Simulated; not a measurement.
# Cs2B2H8, a composed functional: a self-consistent calculation at fixed positions

Program: an electronic-structure code (development build), plane waves with its own PAW datasets. The cell is a known structure type with other elements put in, then strained and with its atoms displaced. It was generated, and needn't be a real material.

## Input

Lengths are in Å, energies in eV and positions fractional. Keys for the starting density, mixing and convergence are left out.

```yaml
crystal:
  lattice:
    - [5.894363, -0.003696, 0.016448]
    - [-0.003696, 5.83917, 0.02565]
    - [0.011983, 0.018687, 4.327194]
  atoms:
    - { symbol: Cs, position: [0.244834, 0.260807, 0.320003] }
    - { symbol: Cs, position: [0.770409, 0.726128, 0.639428] }
    - { symbol: B, position: [0.264962, 0.733749, 0.971645] }
    - { symbol: B, position: [0.740062, 0.228302, 0.013755] }
    - { symbol: H, position: [0.416815, 0.749459, 0.183574] }
    - { symbol: H, position: [0.756719, 0.407135, 0.152806] }
    - { symbol: H, position: [0.065985, 0.768409, 0.153448] }
    - { symbol: H, position: [0.747657, 0.12493, 0.149149] }
    - { symbol: H, position: [0.908874, 0.273336, 0.832399] }
    - { symbol: H, position: [0.260724, 0.58486, 0.794191] }
    - { symbol: H, position: [0.563946, 0.284362, 0.837887] }
    - { symbol: H, position: [0.254948, 0.932234, 0.860609] }
kpoints:
  mp_grid: { grid: [3, 3, 4], shift: [0.0, 0.0, 0.5] }
magnetization:
  spin_polarized: false
scf:
  occupations: { method: cold, width: 0.0709 }
  lower_state_search: "off"
hamiltonian:
  pseudopotentials: { kind: paw }
  xc: { exchange: r2scan, correlation: pbesol }
basis:
  ecutwfc: 500
```

## Result

- Free energy: -11837.4041 eV per cell, -986.4503 eV per atom (its zero depends on the PAW datasets)
- Energy extrapolated to zero smearing: -11837.4041 eV per cell
- Valence electrons: 32
- k-points at the start of the run: 18
- Spin: not polarised

Electrons near each atom are the smooth valence density's integral over a sphere (radii in Å: Cs 1.40, B 1.15, H 0.66). The spheres may overlap, only waves up to 11 Å⁻¹ are summed, and the values aren't ionic charges.

| Atom | Electrons |
|---|---|
| Cs 1 | 6.72 |
| Cs 2 | 6.71 |
| B 3 | 3.34 |
| B 4 | 3.85 |
| H 5 | 0.75 |
| H 6 | 0.80 |
| H 7 | 0.69 |
| H 8 | 1.15 |
| H 9 | 0.75 |
| H 10 | 0.83 |
| H 11 | 0.73 |
| H 12 | 0.78 |

Long-wave Fourier components of the smooth valence density, as its integral over the cell times exp(-iG·r), in electrons:

| h k l | d, Å | Re | Im |
|---|---|---|---|
| 1 0 0 | 5.894 | 0.57 | 0.04 |
| 0 1 0 | 5.839 | -1.61 | -0.38 |
| 0 0 1 | 4.327 | 2.46 | -0.45 |
| 1 -1 0 | 4.151 | 2.07 | -0.73 |
| 1 1 0 | 4.146 | -2.00 | 0.18 |
| 1 0 1 | 3.497 | -5.23 | -0.34 |
| 0 1 1 | 3.491 | -4.98 | -1.68 |
| 1 0 -1 | 3.479 | 4.03 | -0.62 |
| 0 1 -1 | 3.462 | 6.27 | -0.65 |
| 1 1 1 | 3.009 | 7.62 | 0.46 |
| 1 -1 -1 | 2.999 | -8.15 | 0.66 |
| 1 -1 1 | 2.992 | -6.49 | -0.13 |
| 1 1 -1 | 2.978 | 7.37 | -0.30 |
| 2 0 0 | 2.947 | -9.65 | 1.03 |

This state isn't known to be the ground state.
